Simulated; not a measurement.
# Mn3Si, PBE +U: a self-consistent calculation at fixed positions

Program: an electronic-structure code (development build), plane waves with its own PAW datasets. The cell is strained, with displaced atoms. It was generated, and needn't be a real material.

## Input

Lengths are in Å, energies in eV and positions fractional. Keys for the starting density, mixing and convergence are left out.

```yaml
crystal:
  lattice:
    - [0.032427, 2.949584, 2.811764]
    - [2.83915, 0.033969, 2.810221]
    - [2.835273, 2.944165, 0.037846]
  atoms:
    - { symbol: Mn, position: [0.516726, 0.488992, 0.479562], spin: 4.5, spin_axis: [1.0, 0.0, 0.0] }
    - { symbol: Mn, position: [0.262491, 0.252557, 0.233281], spin: 4.5, spin_axis: [-0.5, 0.86602, 0.0] }
    - { symbol: Mn, position: [0.746903, 0.739964, 0.777083], spin: 4.5, spin_axis: [-0.49999, -0.86603, 0.0] }
    - { symbol: Si, position: [0.012852, 0.007904, 0.002674] }
kpoints:
  mp_grid: { grid: [6, 6, 6], shift: [0.5, 0.0, 0.5] }
magnetization:
  noncollinear: true
  spin_orbit: false
scf:
  occupations: { method: cold, width: 0.2161 }
hamiltonian:
  pseudopotentials: { kind: paw }
  xc: pbe
  hubbard:
    projectors: all-electron-ortho-atomic
    sites: [{ species: Mn, l: d, u: 3.15, j: 0.86 }]
basis:
  ecutwfc: 420
```

## Result

- Free energy: -12327.8007 eV per cell, -3081.9502 eV per atom (its zero depends on the PAW datasets)
- Energy extrapolated to zero smearing: -12327.7994 eV per cell
- Valence electrons: 49
- k-points at the start of the run: 216
- Spin: spinor wavefunctions
- Total spin moment of the cell: about (0.4, 0.2, 0.0) μB

Electrons near each atom are the smooth valence density's integral over a sphere (radii in Å: Mn 1.40, Si 1.40). The spheres may overlap, only waves up to 11 Å⁻¹ are summed, and the values aren't ionic charges. The spin moments are the program's own, under a smooth weight round each atom that overlaps its neighbours', so an atom can show some of a neighbour's spin and they needn't add up to the total.

| Atom | Electrons | Spin moment (x, y, z), μB |
|---|---|---|
| Mn 1 | 14.98 | 3.11, 0.13, 0.00 |
| Mn 2 | 15.06 | -1.27, 1.45, 0.00 |
| Mn 3 | 15.10 | -1.41, -1.39, 0.00 |
| Si 4 | 3.96 | -0.01, 0.00, 0.00 |

Eigenvalues of the Hubbard occupation matrices (spin and orbital together):

- Mn 1 3d: 0.09 0.11 0.27 0.29 0.35 0.88 0.90 0.91 0.97 0.97
- Mn 2 3d: 0.18 0.24 0.26 0.26 0.66 0.84 0.88 0.88 0.89 0.90
- Mn 3 3d: 0.18 0.23 0.26 0.27 0.68 0.84 0.87 0.87 0.89 0.90

Long-wave Fourier components of the smooth valence density, as its integral over the cell times exp(-iG·r), in electrons:

| h k l | d, Å | Re | Im |
|---|---|---|---|
| 1 1 1 | 3.326 | -10.7 | -1.21 |
| 1 0 0 | 3.276 | -10.6 | 1.07 |
| 0 1 0 | 3.275 | -10.4 | -0.86 |
| 0 0 1 | 3.267 | -6.42 | -1.53 |
| 1 0 1 | 2.930 | -9.17 | 1.41 |
| 0 1 1 | 2.821 | -9.26 | 2.09 |
| 1 1 0 | 2.792 | -9.05 | -0.37 |
| 1 1 2 | 2.042 | 22.5 | 0.59 |
| 2 1 1 | 2.035 | 22.9 | -1.15 |
| 1 -1 0 | 2.022 | 22.6 | -2.11 |
| 0 1 -1 | 2.007 | 22.2 | 0.38 |
| 1 2 1 | 1.997 | 22.4 | 0.97 |
| 1 0 -1 | 1.972 | 21.5 | -1.66 |
| 2 1 2 | 1.766 | -4.84 | -0.89 |

This state isn't known to be the ground state.
